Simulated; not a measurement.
# Ga2N7SrLi2, a composed functional: a self-consistent calculation at fixed positions

Program: an electronic-structure code (development build), plane waves with its own PAW datasets. The cell is a known structure type with other elements put in, at an estimated volume, with no exact symmetry. It was generated, and needn't be a real material.

## Input

Lengths are in Å, energies in eV and positions fractional. Keys for the starting density, mixing and convergence are left out.

```yaml
crystal:
  lattice:
    - [-0.0225139, 4.12103122, 0.09011821]
    - [3.9966959, -0.0225139, 0.00366452]
    - [1.97864879, 1.84163922, -9.39089042]
  atoms:
    - { symbol: Ga, position: [0.385249, 0.38765, 0.232144] }
    - { symbol: Ga, position: [0.618861, 0.61659, 0.766801] }
    - { symbol: "N", position: [0.280491, 0.290433, 0.434905] }
    - { symbol: "N", position: [0.715693, 0.719233, 0.566553] }
    - { symbol: "N", position: [0.612377, 0.093298, 0.797603] }
    - { symbol: "N", position: [0.102082, 0.605299, 0.802603] }
    - { symbol: "N", position: [0.399837, 0.902125, 0.199728] }
    - { symbol: "N", position: [0.895557, 0.386018, 0.204847] }
    - { symbol: Sr, position: [0.003375, 0.995348, 0.002543] }
    - { symbol: "N", position: [0.499023, 0.496786, 0.999762] }
    - { symbol: Li, position: [0.750944, 0.252263, 0.499002] }
    - { symbol: Li, position: [0.236819, 0.743588, 0.501705] }
kpoints:
  mp_grid: { grid: [5, 5, 2], shift: [0.5, 0.0, 0.5] }
magnetization:
  spin_polarized: false
scf:
  occupations: { method: gaussian, width: 0.1473 }
  lower_state_search: "off"
hamiltonian:
  pseudopotentials: { kind: paw }
  xc: { exchange: { pbe: 0.71, b88: 0.29 }, correlation: lda }
basis:
  ecutwfc: 420
```

## Result

- Free energy: -14369.5561 eV per cell, -1197.4630 eV per atom (its zero depends on the PAW datasets)
- Energy extrapolated to zero smearing: -14369.4914 eV per cell
- Valence electrons: 77
- k-points at the start of the run: 25
- Spin: not polarised

Electrons near each atom are the smooth valence density's integral over a sphere (radii in Å: Ga 1.40, N 1.02, Sr 1.40, Li 1.40). The spheres may overlap, only waves up to 11 Å⁻¹ are summed, and the values aren't ionic charges.

| Atom | Electrons |
|---|---|
| Ga 1 | 12.73 |
| Ga 2 | 12.76 |
| N 3 | 4.59 |
| N 4 | 4.61 |
| N 5 | 4.55 |
| N 6 | 4.52 |
| N 7 | 4.56 |
| N 8 | 4.52 |
| Sr 9 | 8.09 |
| N 10 | 4.48 |
| Li 11 | 3.09 |
| Li 12 | 3.10 |

Long-wave Fourier components of the smooth valence density, as its integral over the cell times exp(-iG·r), in electrons:

| h k l | d, Å | Re | Im |
|---|---|---|---|
| 0 0 1 | 9.431 | 7.90 | -0.12 |
| 0 0 2 | 4.715 | -13.4 | -0.21 |
| 1 0 0 | 4.060 | -14.4 | 0.32 |
| 1 0 1 | 3.987 | -15.0 | -0.04 |
| 0 1 0 | 3.911 | -14.6 | 0.29 |
| 0 1 1 | 3.908 | -14.7 | 0.31 |
| 1 0 -1 | 3.516 | 17.5 | -0.38 |
| 1 0 2 | 3.378 | 17.0 | -0.32 |
| 0 1 -1 | 3.376 | 17.7 | 0.01 |
| 0 1 2 | 3.369 | 16.4 | -0.45 |
| 0 0 3 | 3.144 | -14.8 | 0.03 |
| 1 -1 0 | 2.884 | 15.3 | 0.40 |
| 1 1 1 | 2.852 | 15.2 | -0.66 |
| 1 0 -2 | 2.844 | 11.1 | -1.07 |

This state isn't known to be the ground state.
